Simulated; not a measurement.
# RuNaO2, r2SCAN: a self-consistent calculation at fixed positions

Program: an electronic-structure code (development build), plane waves with its own PAW datasets. The cell is strained, with displaced atoms. It was generated, and needn't be a real material.

## Input

Lengths are in Å, energies in eV and positions fractional. Keys for the starting density, mixing and convergence are left out.

```yaml
crystal:
  lattice:
    - [1.515294, 2.637281, -0.017997]
    - [-1.491767, 2.623698, -0.093163]
    - [0.129063, -1.870548, 5.290519]
  atoms:
    - { symbol: Ru, position: [0.439847, 0.52147, 0.487456] }
    - { symbol: Na, position: [0.99505, 0.977105, 0.992337] }
    - { symbol: O, position: [0.235879, 0.264786, 0.712315] }
    - { symbol: O, position: [0.793993, 0.74083, 0.312343] }
kpoints:
  mp_grid: { grid: [7, 7, 4], shift: [0.0, 0.5, 0.5] }
magnetization:
  spin_polarized: false
scf:
  occupations: { method: fermi_dirac, width: 0.0215 }
  lower_state_search: "off"
hamiltonian:
  pseudopotentials: { kind: paw }
  xc: r2scan
basis:
  ecutwfc: 500
```

## Result

- Free energy: -8515.5247 eV per cell, -2128.8812 eV per atom (its zero depends on the PAW datasets)
- Energy extrapolated to zero smearing: -8515.5204 eV per cell
- Valence electrons: 37
- k-points at the start of the run: 98
- Spin: not polarised

Electrons near each atom are the smooth valence density's integral over a sphere (radii in Å: Ru 1.40, Na 1.40, O 0.95). The spheres may overlap, only waves up to 11 Å⁻¹ are summed, and the values aren't ionic charges.

| Atom | Electrons |
|---|---|
| Ru 1 | 15.87 |
| Na 2 | 8.60 |
| O 3 | 5.76 |
| O 4 | 5.87 |

Long-wave Fourier components of the smooth valence density, as the integral over the cell of the density times exp(-iG·r), in electrons:

| h k l | d, Å | Re | Im |
|---|---|---|---|
| 0 0 1 | 5.245 | -8.70 | -0.35 |
| 0 0 2 | 2.622 | 7.94 | 2.97 |
| 1 1 -1 | 2.611 | -0.39 | -0.60 |
| 1 0 0 | 2.594 | -0.05 | -3.02 |
| 0 1 0 | 2.535 | -2.56 | 1.95 |
| 0 1 -1 | 2.515 | 6.74 | -1.58 |
| 1 0 -1 | 2.469 | 5.98 | 2.34 |
| 1 1 0 | 2.461 | 6.01 | 3.84 |
| 1 1 -2 | 2.231 | 18.7 | 1.29 |
| 1 0 1 | 2.204 | 17.7 | 2.41 |
| 0 1 1 | 2.104 | 18.0 | 0.11 |
| 0 1 -2 | 2.071 | 3.54 | 2.63 |
| 1 0 -2 | 1.991 | 2.17 | -1.48 |
| 1 1 1 | 1.975 | 2.05 | -1.11 |

This state isn't known to be the ground state.
